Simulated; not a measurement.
# Al4, a composed functional: a self-consistent calculation at fixed positions

Program: an electronic-structure code (development build), plane waves with its own PAW datasets. The cell is strained, with displaced atoms. It was generated, and needn't be a real material.

## Input

Lengths are in Å, energies in eV and positions fractional. Keys for the starting density, mixing and convergence are left out.

```yaml
crystal:
  lattice:
    - [-2.904543, -0.021855, 2.91921]
    - [2.915124, -0.007221, 2.929791]
    - [0.007317, 2.954307, -0.014538]
  atoms:
    - { symbol: Al, position: [0.008874, 0.961996, 0.996436] }
    - { symbol: Al, position: [0.997256, 0.480234, 0.457261] }
    - { symbol: Al, position: [0.520558, 0.970678, 0.51212] }
    - { symbol: Al, position: [0.491723, 0.52151, 0.941707] }
kpoints:
  mp_grid: { grid: [3, 3, 5], shift: [0, 0, 0] }
magnetization:
  spin_polarized: false
scf:
  occupations: { method: gaussian, width: 0.0234 }
hamiltonian:
  pseudopotentials: { kind: paw }
  xc: { preset: r2scan0, exx: 0.237 }
basis:
  ecutwfc: 500
```

## Result

The hybrid ran on the mesh above. Its free energy and density were then corrected to a 5×4×6 mesh, by adding the change that an r2SCAN run showed between the two meshes.

- Free energy: -2158.6525 eV per cell, -539.6631 eV per atom (its zero depends on the PAW datasets)
- Valence electrons: 12
- k-points at the start of the run: 23
- Spin: not polarised

Electrons near each atom are the smooth valence density's integral over a sphere (radii in Å: Al 1.40). The spheres may overlap, only waves up to 11 Å⁻¹ are summed, and the values aren't ionic charges.

| Atom | Electrons |
|---|---|
| Al 1 | 2.75 |
| Al 2 | 2.72 |
| Al 3 | 2.77 |
| Al 4 | 2.78 |

Long-wave Fourier components of the smooth valence density, as its integral over the cell times exp(-iG·r), in electrons:

| h k l | d, Å | Re | Im |
|---|---|---|---|
| 0 1 0 | 4.133 | -0.04 | 0.62 |
| 1 0 0 | 4.118 | 0.01 | 0.06 |
| 0 0 1 | 2.954 | -0.01 | 0.12 |
| 1 1 0 | 2.924 | -0.01 | -0.05 |
| 1 -1 0 | 2.910 | 0.00 | 0.18 |
| 1 0 -1 | 2.412 | 0.01 | 0.06 |
| 0 1 -1 | 2.407 | 0.03 | 0.03 |
| 0 1 1 | 2.399 | -0.01 | 0.03 |
| 1 0 1 | 2.389 | 0.01 | -0.11 |
| 1 1 -1 | 2.089 | -0.54 | 0.04 |
| 1 -1 -1 | 2.078 | -0.52 | 0.15 |
| 1 1 1 | 2.068 | -0.53 | -0.12 |
| 1 -1 1 | 2.068 | -0.57 | -0.01 |
| 0 2 0 | 2.067 | -0.55 | -0.11 |

This state isn't known to be the ground state.
